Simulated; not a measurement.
# Bi2Pd4O8Li2, BLYP: a self-consistent calculation at fixed positions

Program: an electronic-structure code (development build), plane waves with its own PAW datasets. The cell is strained, with displaced atoms. It was generated, and needn't be a real material.

## Input

Lengths are in Å, energies in eV and positions fractional. Keys for the starting density, mixing and convergence are left out.

```yaml
crystal:
  lattice:
    - [6.92038, -0.036819, 0.149679]
    - [-0.036819, 6.801638, 0.005975]
    - [0.094337, 0.003766, 4.466267]
  atoms:
    - { symbol: Bi, position: [0.255735, 0.250321, 0.491198] }
    - { symbol: Bi, position: [0.743913, 0.746444, 0.507339] }
    - { symbol: Pd, position: [0.01156, 0.008202, 0.007102] }
    - { symbol: Pd, position: [0.502226, 0.008722, 0.018421] }
    - { symbol: Pd, position: [0.502369, 0.497518, 0.995212] }
    - { symbol: Pd, position: [0.999944, 0.503075, 0.992019] }
    - { symbol: O, position: [0.249068, 0.987901, 0.240613] }
    - { symbol: O, position: [0.51413, 0.245472, 0.229436] }
    - { symbol: O, position: [0.239852, 0.527382, 0.222736] }
    - { symbol: O, position: [0.972876, 0.253522, 0.232404] }
    - { symbol: O, position: [0.739454, 0.011511, 0.766912] }
    - { symbol: O, position: [0.01632, 0.744088, 0.783273] }
    - { symbol: O, position: [0.750631, 0.471872, 0.761898] }
    - { symbol: O, position: [0.469348, 0.749641, 0.770768] }
    - { symbol: Li, position: [0.749954, 0.250832, 0.501721] }
    - { symbol: Li, position: [0.250216, 0.751191, 0.499533] }
kpoints:
  mp_grid: { grid: [3, 3, 4], shift: [0.0, 0.5, 0.5] }
magnetization:
  spin_polarized: false
scf:
  occupations: { method: fermi_dirac, width: 0.0533 }
  lower_state_search: "off"
hamiltonian:
  pseudopotentials: { kind: paw }
  xc: blyp
basis:
  ecutwfc: 420
```

## Result

- Free energy: -57762.1374 eV per cell, -3610.1336 eV per atom (its zero depends on the PAW datasets)
- Energy extrapolated to zero smearing: -57762.1374 eV per cell
- Valence electrons: 156
- k-points at the start of the run: 18
- Spin: not polarised

Electrons near each atom are the smooth valence density's integral over a sphere (radii in Å: Bi 1.40, Pd 1.40, O 0.95, Li 1.40). The spheres may overlap, only waves up to 11 Å⁻¹ are summed, and the values aren't ionic charges.

| Atom | Electrons |
|---|---|
| Bi 1 | 12.94 |
| Bi 2 | 12.88 |
| Pd 3 | 17.54 |
| Pd 4 | 17.88 |
| Pd 5 | 17.66 |
| Pd 6 | 17.78 |
| O 7 | 5.76 |
| O 8 | 5.81 |
| O 9 | 5.69 |
| O 10 | 5.70 |
| O 11 | 5.70 |
| O 12 | 5.73 |
| O 13 | 5.72 |
| O 14 | 5.69 |
| Li 15 | 3.63 |
| Li 16 | 3.53 |

Long-wave Fourier components of the smooth valence density, as its integral over the cell times exp(-iG·r), in electrons:

| h k l | d, Å | Re | Im |
|---|---|---|---|
| 1 0 0 | 6.915 | -0.89 | -0.91 |
| 0 1 0 | 6.801 | -0.41 | -1.66 |
| 1 -1 0 | 4.875 | 10.9 | -2.06 |
| 1 1 0 | 4.823 | -13.1 | -0.60 |
| 0 0 1 | 4.463 | 37.1 | -1.23 |
| 1 0 1 | 3.825 | -17.0 | -0.31 |
| 0 1 1 | 3.735 | -18.4 | -4.28 |
| 0 1 -1 | 3.728 | 17.8 | 2.68 |
| 1 0 -1 | 3.679 | 18.7 | -1.50 |
| 2 0 0 | 3.458 | 28.1 | -2.29 |
| 0 2 0 | 3.401 | 27.8 | -3.42 |
| 1 -1 1 | 3.340 | -14.2 | -0.65 |
| 1 1 1 | 3.328 | 13.7 | 1.82 |
| 1 -1 -1 | 3.246 | -13.2 | -1.40 |

This state isn't known to be the ground state.
